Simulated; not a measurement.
# ISr2Os, revPBE0: a self-consistent calculation at fixed positions

Program: an electronic-structure code (development build), plane waves with its own PAW datasets. The cell is a known structure type with other elements put in, at an estimated volume. It was generated, and needn't be a real material.

## Input

Lengths are in Å, energies in eV and positions fractional. Keys for the starting density, mixing and convergence are left out.

```yaml
crystal:
  lattice:
    - [2.064312, 3.575491, 0.0]
    - [-2.064312, 3.575491, 0.0]
    - [-2.064312, 1.191827, 7.931923]
  atoms:
    - { symbol: I, position: [0.0, 0.0, 0.0] }
    - { symbol: Sr, position: [0.2764, 0.4472, 0.8292] }
    - { symbol: Sr, position: [0.7236, 0.5528, 0.1708] }
    - { symbol: Os, position: [0.5, 0.0, 0.5] }
kpoints:
  mp_grid: { grid: [3, 3, 1], shift: [0, 0, 0] }
magnetization:
  spin_polarized: false
scf:
  occupations: { method: fermi_dirac }
hamiltonian:
  pseudopotentials: { kind: paw }
  xc: revpbe0
basis:
  ecutwfc: 420
```

## Result

The hybrid ran on the mesh above. Its free energy and density were then corrected to a 5×5×3 mesh, by adding the change that a revPBE run showed between the two meshes.

- Free energy: -26004.7643 eV per cell, -6501.1911 eV per atom (its zero depends on the PAW datasets)
- Valence electrons: 53
- k-points at the start of the run: 4
- Spin: not polarised

Electrons near each atom are the smooth valence density's integral over a sphere (radii in Å: I 1.40, Sr 1.40, Os 1.40). The spheres may overlap, only waves up to 11 Å⁻¹ are summed, and the values aren't ionic charges.

| Atom | Electrons |
|---|---|
| I 1 | 15.61 |
| Sr 2 | 8.33 |
| Sr 3 | 8.33 |
| Os 4 | 14.23 |

Long-wave Fourier components of the smooth valence density, as its integral over the cell times exp(-iG·r), in electrons:

| h k l | d, Å | Re | Im |
|---|---|---|---|
| 0 0 1 | 7.932 | 9.02 | 0.00 |
| 0 0 2 | 3.966 | 17.1 | 0.00 |
| 1 0 0 | 3.536 | -0.91 | 0.00 |
| 1 1 0 | 3.536 | -0.91 | 0.00 |
| 0 1 1 | 3.536 | -0.84 | 0.00 |
| 1 0 -1 | 3.424 | 11.3 | 0.00 |
| 1 1 1 | 3.424 | 11.3 | 0.00 |
| 0 1 0 | 3.424 | 11.3 | 0.00 |
| 1 0 1 | 3.065 | 27.0 | 0.00 |
| 0 1 2 | 3.065 | 26.8 | 0.00 |
| 1 1 -1 | 3.065 | 27.0 | 0.00 |
| 1 0 -2 | 2.859 | -5.25 | 0.00 |
| 1 1 2 | 2.859 | -5.25 | 0.00 |
| 0 1 -1 | 2.859 | -5.25 | 0.00 |

A later search on this cell and these settings reached a state 47 meV per atom lower, so the state above isn't the ground state.
